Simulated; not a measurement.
# Al2Ag2Te4, a composed functional: a self-consistent calculation at fixed positions

Program: an electronic-structure code (development build), plane waves with its own PAW datasets. The cell matches entry 1509169 of the Crystallography Open Database, at 0.973 times its volume per atom.

## Input

Lengths are in Å, energies in eV and positions fractional. Keys for the starting density, mixing and convergence are left out.

```yaml
crystal:
  lattice:
    - [0.0, 6.238315, 0.0]
    - [6.238315, 0.0, 0.0]
    - [3.119157, 3.119157, -5.860806]
  atoms:
    - { symbol: Al, position: [0.5, 0.5, 0.0] }
    - { symbol: Al, position: [0.25, 0.75, 0.5] }
    - { symbol: Ag, position: [0.0, 0.0, 0.0] }
    - { symbol: Ag, position: [0.75, 0.25, 0.5] }
    - { symbol: Te, position: [0.375, 0.385, 0.75] }
    - { symbol: Te, position: [0.615, 0.125, 0.25] }
    - { symbol: Te, position: [0.875, 0.865, 0.75] }
    - { symbol: Te, position: [0.135, 0.625, 0.25] }
kpoints:
  mp_grid: { grid: [3, 3, 3], shift: [0.0, 0.0, 0.5] }
magnetization:
  spin_polarized: false
scf:
  occupations: { method: fermi_dirac }
  lower_state_search: "off"
hamiltonian:
  pseudopotentials: { kind: paw }
  xc: { exchange: { rpw86: 0.76, rpbe: 0.24 }, correlation: lyp }
basis:
  ecutwfc: 420
```

## Result

- Free energy: -44414.6648 eV per cell, -5551.8331 eV per atom (its zero depends on the PAW datasets)
- Energy extrapolated to zero smearing: -44414.6648 eV per cell
- Valence electrons: 108
- k-points at the start of the run: 6
- Spin: not polarised

Electrons near each atom are the smooth valence density's integral over a sphere (radii in Å: Al 1.40, Ag 1.40, Te 1.40). The spheres may overlap, only waves up to 11 Å⁻¹ are summed, and the values aren't ionic charges.

| Atom | Electrons |
|---|---|
| Al 1 | 2.15 |
| Al 2 | 2.15 |
| Ag 3 | 18.20 |
| Ag 4 | 18.20 |
| Te 5 | 14.30 |
| Te 6 | 14.30 |
| Te 7 | 14.30 |
| Te 8 | 14.30 |

Long-wave Fourier components of the smooth valence density, as its integral over the cell times exp(-iG·r), in electrons:

| h k l | d, Å | Re | Im |
|---|---|---|---|
| 0 1 0 | 5.507 | 13.7 | -13.7 |
| 1 0 0 | 5.507 | 13.7 | 13.7 |
| 0 1 1 | 5.507 | 13.7 | 13.7 |
| 1 0 1 | 5.507 | 13.7 | -13.7 |
| 1 1 0 | 3.524 | 29.7 | 42.7 |
| 1 1 2 | 3.524 | 29.7 | -42.7 |
| 1 -1 1 | 3.524 | 29.7 | 42.7 |
| 1 -1 -1 | 3.524 | 29.7 | -42.7 |
| 0 1 -1 | 3.311 | 13.8 | 13.8 |
| 1 0 -1 | 3.311 | 13.8 | -13.8 |
| 0 1 2 | 3.311 | 13.8 | -13.8 |
| 1 0 2 | 3.311 | 13.8 | 13.8 |
| 0 2 1 | 3.119 | -11.7 | 0.00 |
| 2 0 1 | 3.119 | -11.7 | 0.00 |

This state isn't known to be the ground state.
